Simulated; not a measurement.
# BeAu, r2SCAN: a self-consistent calculation at fixed positions

Program: an electronic-structure code (development build), plane waves with its own PAW datasets. The cell is a known structure type with other elements put in, at an estimated volume. It was generated, and needn't be a real material.

## Input

Lengths are in Å, energies in eV and positions fractional. Keys for the starting density, mixing and convergence are left out.

```yaml
crystal:
  lattice:
    - [2.916334, 0.0, 0.0]
    - [0.0, 2.916334, 0.0]
    - [0.0, 0.0, 2.916334]
  atoms:
    - { symbol: Be, position: [0.0, 0.0, 0.0] }
    - { symbol: Au, position: [0.5, 0.5, 0.5] }
kpoints:
  mp_grid: { grid: [6, 6, 6], shift: [0.0, 0.0, 0.0] }
magnetization:
  spin_polarized: false
scf:
  occupations: { method: fermi_dirac }
  lower_state_search: "off"
hamiltonian:
  pseudopotentials: { kind: paw }
  xc: r2scan
basis:
  ecutwfc: 500
```

## Result

- Free energy: -13257.0031 eV per cell, -6628.5015 eV per atom (its zero depends on the PAW datasets)
- Energy extrapolated to zero smearing: -13256.9960 eV per cell
- Valence electrons: 21
- k-points at the start of the run: 20
- Spin: not polarised

Electrons near each atom are the smooth valence density's integral over a sphere (radii in Å: Be 1.31, Au 1.40). The spheres may overlap, only waves up to 11 Å⁻¹ are summed, and the values aren't ionic charges.

| Atom | Electrons |
|---|---|
| Be 1 | 2.02 |
| Au 2 | 18.12 |

Long-wave Fourier components of the smooth valence density, as the integral over the cell of the density times exp(-iG·r), in electrons:

| h k l | d, Å | Re | Im |
|---|---|---|---|
| 0 0 1 | 2.916 | -10.9 | 0.00 |
| 0 1 0 | 2.916 | -10.9 | 0.00 |
| 1 0 0 | 2.916 | -10.9 | 0.00 |
| 0 1 1 | 2.062 | 7.41 | 0.00 |
| 0 1 -1 | 2.062 | 7.41 | 0.00 |
| 1 0 1 | 2.062 | 7.41 | 0.00 |
| 1 0 -1 | 2.062 | 7.41 | 0.00 |
| 1 1 0 | 2.062 | 7.41 | 0.00 |
| 1 -1 0 | 2.062 | 7.41 | 0.00 |
| 1 1 1 | 1.684 | -5.10 | 0.00 |
| 1 1 -1 | 1.684 | -5.10 | 0.00 |
| 1 -1 1 | 1.684 | -5.10 | 0.00 |
| 1 -1 -1 | 1.684 | -5.10 | 0.00 |
| 0 0 2 | 1.458 | 3.42 | 0.00 |

This state isn't known to be the ground state.
